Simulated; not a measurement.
# Rh2Tl4, PBE +U with spin-orbit coupling: a self-consistent calculation at fixed positions

Program: an electronic-structure code (development build), plane waves with its own PAW datasets. The cell is a known structure type with other elements put in, at an estimated volume. It was generated, and needn't be a real material.

## Input

Lengths are in Å, energies in eV and positions fractional. Keys for the starting density, mixing and convergence are left out.

```yaml
crystal:
  lattice:
    - [5.977239, 0.0, 0.0]
    - [0.0, 5.977239, 0.0]
    - [0.0, 0.0, 4.085529]
  atoms:
    - { symbol: Rh, position: [0.0, 0.0, 0.0], spin: 1, spin_axis: [0.0, 0.0, 1.0] }
    - { symbol: Rh, position: [0.5, 0.5, 0.5], spin: 1, spin_axis: [0.0, 0.0, 1.0] }
    - { symbol: Tl, position: [0.3066, 0.3066, 0.0] }
    - { symbol: Tl, position: [0.1934, 0.8066, 0.5] }
    - { symbol: Tl, position: [0.6934, 0.6934, 0.0] }
    - { symbol: Tl, position: [0.8066, 0.1934, 0.5] }
kpoints:
  mp_grid: { grid: [3, 3, 5], shift: [0.0, 0.0, 0.5] }
magnetization:
  noncollinear: true
  spin_orbit: true
scf:
  occupations: { method: fermi_dirac, width: 0.0257 }
hamiltonian:
  pseudopotentials: { kind: paw_fr }
  xc: pbe
  hubbard:
    sites: [{ species: Rh, l: d, u_eff: 1.02 }]
    projectors: all-electron-ortho-atomic
basis:
  ecutwfc: 420
```

## Result

- Free energy: -58726.5847 eV per cell, -9787.7641 eV per atom (its zero depends on the PAW datasets)
- Energy extrapolated to zero smearing: -58726.5810 eV per cell
- Valence electrons: 86
- k-points at the start of the run: 9
- Spin: spinor wavefunctions, with every site's spin moment under 0.01 μB

Electrons near each atom are the smooth valence density's integral over a sphere (radii in Å: Rh 1.40, Tl 1.40). The spheres may overlap, only waves up to 11 Å⁻¹ are summed, and the values aren't ionic charges.

| Atom | Electrons |
|---|---|
| Rh 1 | 16.53 |
| Rh 2 | 16.53 |
| Tl 3 | 11.44 |
| Tl 4 | 11.44 |
| Tl 5 | 11.44 |
| Tl 6 | 11.44 |

Eigenvalues of the Hubbard occupation matrices (spin and orbital together):

- Rh 1 4d: 0.78 0.78 0.80 0.80 0.90 0.90 0.91 0.91 0.92 0.92
- Rh 2 4d: 0.78 0.78 0.80 0.80 0.90 0.90 0.91 0.91 0.92 0.92

Long-wave Fourier components of the smooth valence density, as its integral over the cell times exp(-iG·r), in electrons:

| h k l | d, Å | Re | Im |
|---|---|---|---|
| 1 1 0 | 4.226 | 31.4 | 0.00 |
| 1 -1 0 | 4.226 | 31.4 | 0.00 |
| 0 1 1 | 3.373 | 12.8 | 0.00 |
| 0 1 -1 | 3.373 | 12.8 | 0.00 |
| 1 0 1 | 3.373 | 12.8 | 0.00 |
| 1 0 -1 | 3.373 | 12.8 | 0.00 |
| 0 2 0 | 2.989 | 0.51 | 0.00 |
| 2 0 0 | 2.989 | 0.51 | 0.00 |
| 1 1 1 | 2.938 | -23.6 | 0.00 |
| 1 1 -1 | 2.938 | -23.6 | 0.00 |
| 1 -1 1 | 2.938 | 23.6 | 0.00 |
| 1 -1 -1 | 2.938 | 23.6 | 0.00 |
| 1 2 0 | 2.673 | 14.7 | 0.00 |
| 1 -2 0 | 2.673 | -14.7 | 0.00 |

This state isn't known to be the ground state.
